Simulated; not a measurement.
# Y3Cr, PBE: a self-consistent calculation at fixed positions

Program: an electronic-structure code (development build), plane waves with its own PAW datasets. The cell is a known structure type with other elements put in, then strained and with its atoms displaced. It was generated, and needn't be a real material.

## Input

Lengths are in Å, energies in eV and positions fractional. Keys for the starting density, mixing and convergence are left out.

```yaml
crystal:
  lattice:
    - [4.488424, -0.097126, -0.145618]
    - [-0.097126, 4.564207, 0.002651]
    - [-0.145618, 0.002651, 4.584773]
  atoms:
    - { symbol: "Y", position: [0.000514, 0.480958, 0.513849] }
    - { symbol: "Y", position: [0.507662, 0.991329, 0.517721] }
    - { symbol: "Y", position: [0.490907, 0.501982, 0.01063] }
    - { symbol: Cr, position: [0.987544, 0.994895, 0.997092] }
kpoints:
  mp_grid: { grid: [4, 4, 4], shift: [0.5, 0.0, 0.5] }
magnetization:
  spin_polarized: false
scf:
  occupations: { method: cold, width: 0.1236 }
  lower_state_search: "off"
hamiltonian:
  pseudopotentials: { kind: paw }
  xc: pbe
basis:
  ecutwfc: 420
```

## Result

- Free energy: -14921.1747 eV per cell, -3730.2937 eV per atom (its zero depends on the PAW datasets)
- Energy extrapolated to zero smearing: -14921.1793 eV per cell
- Valence electrons: 47
- k-points at the start of the run: 32
- Spin: not polarised

Electrons near each atom are the smooth valence density's integral over a sphere (radii in Å: Y 1.40, Cr 1.40). The spheres may overlap, only waves up to 11 Å⁻¹ are summed, and the values aren't ionic charges.

| Atom | Electrons |
|---|---|
| Y 1 | 9.08 |
| Y 2 | 9.08 |
| Y 3 | 9.07 |
| Cr 4 | 13.08 |

Long-wave Fourier components of the smooth valence density, as its integral over the cell times exp(-iG·r), in electrons:

| h k l | d, Å | Re | Im |
|---|---|---|---|
| 0 0 1 | 4.578 | 4.01 | 1.26 |
| 0 1 0 | 4.561 | 3.99 | -0.04 |
| 1 0 0 | 4.479 | 3.96 | 0.83 |
| 1 0 -1 | 3.309 | 4.18 | -0.25 |
| 1 -1 0 | 3.266 | 4.19 | 2.15 |
| 0 1 -1 | 3.232 | 4.10 | 0.04 |
| 0 1 1 | 3.229 | 4.15 | 1.46 |
| 1 1 0 | 3.129 | 4.13 | 0.64 |
| 1 0 1 | 3.103 | 4.05 | 0.62 |
| 1 -1 -1 | 2.719 | 22.5 | 0.74 |
| 1 1 -1 | 2.640 | 21.6 | 2.69 |
| 1 -1 1 | 2.603 | 21.2 | -1.26 |
| 1 1 1 | 2.530 | 20.6 | 0.66 |
| 0 0 2 | 2.289 | 18.3 | -1.64 |

This state isn't known to be the ground state.
